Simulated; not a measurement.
# W2, PBE: a self-consistent calculation at fixed positions

Program: an electronic-structure code (development build), plane waves with its own PAW datasets. The cell is a known structure type with other elements put in, then strained and with its atoms displaced. It was generated, and needn't be a real material.

## Input

Lengths are in Å, energies in eV and positions fractional. Keys for the starting density, mixing and convergence are left out.

```yaml
crystal:
  lattice:
    - [1.309937, 2.260682, 0.015265]
    - [-1.270418, 2.237866, -0.016462]
    - [0.059832, -0.001303, 4.918091]
  atoms:
    - { symbol: W, position: [0.335146, 0.318347, 0.263374] }
    - { symbol: W, position: [0.674121, 0.658401, 0.737773] }
kpoints:
  mp_grid: { grid: [8, 8, 4], shift: [0.5, 0.0, 0.5] }
magnetization:
  spin_polarized: false
scf:
  occupations: { method: fermi_dirac, width: 0.0346 }
  lower_state_search: "off"
hamiltonian:
  pseudopotentials: { kind: paw }
  xc: pbe
basis:
  ecutwfc: 420
```

## Result

- Free energy: -20767.5451 eV per cell, -10383.7726 eV per atom (its zero depends on the PAW datasets)
- Energy extrapolated to zero smearing: -20767.5404 eV per cell
- Valence electrons: 28
- k-points at the start of the run: 128
- Spin: not polarised

Electrons near each atom are the smooth valence density's integral over a sphere (radii in Å: W 1.40). The spheres may overlap, only waves up to 11 Å⁻¹ are summed, and the values aren't ionic charges.

| Atom | Electrons |
|---|---|
| W 1 | 13.17 |
| W 2 | 13.17 |

Long-wave Fourier components of the smooth valence density, as its integral over the cell times exp(-iG·r), in electrons:

| h k l | d, Å | Re | Im |
|---|---|---|---|
| 0 0 1 | 4.917 | -1.75 | 0.01 |
| 0 0 2 | 2.458 | -11.3 | 0.08 |
| 1 0 0 | 2.255 | -4.71 | 0.14 |
| 1 1 0 | 2.249 | -5.16 | -0.23 |
| 0 1 0 | 2.221 | -4.54 | -0.33 |
| 1 0 1 | 2.066 | -6.86 | 0.22 |
| 1 1 -1 | 2.046 | -6.44 | -0.31 |
| 1 1 1 | 2.045 | 7.15 | 0.29 |
| 0 1 -1 | 2.041 | 7.31 | 0.56 |
| 1 0 -1 | 2.034 | 7.27 | -0.18 |
| 0 1 1 | 2.008 | -6.43 | -0.45 |
| 1 0 2 | 1.679 | 3.18 | -0.12 |
| 0 1 -2 | 1.666 | 1.68 | 0.14 |
| 1 1 -2 | 1.660 | 3.29 | 0.17 |

This state isn't known to be the ground state.
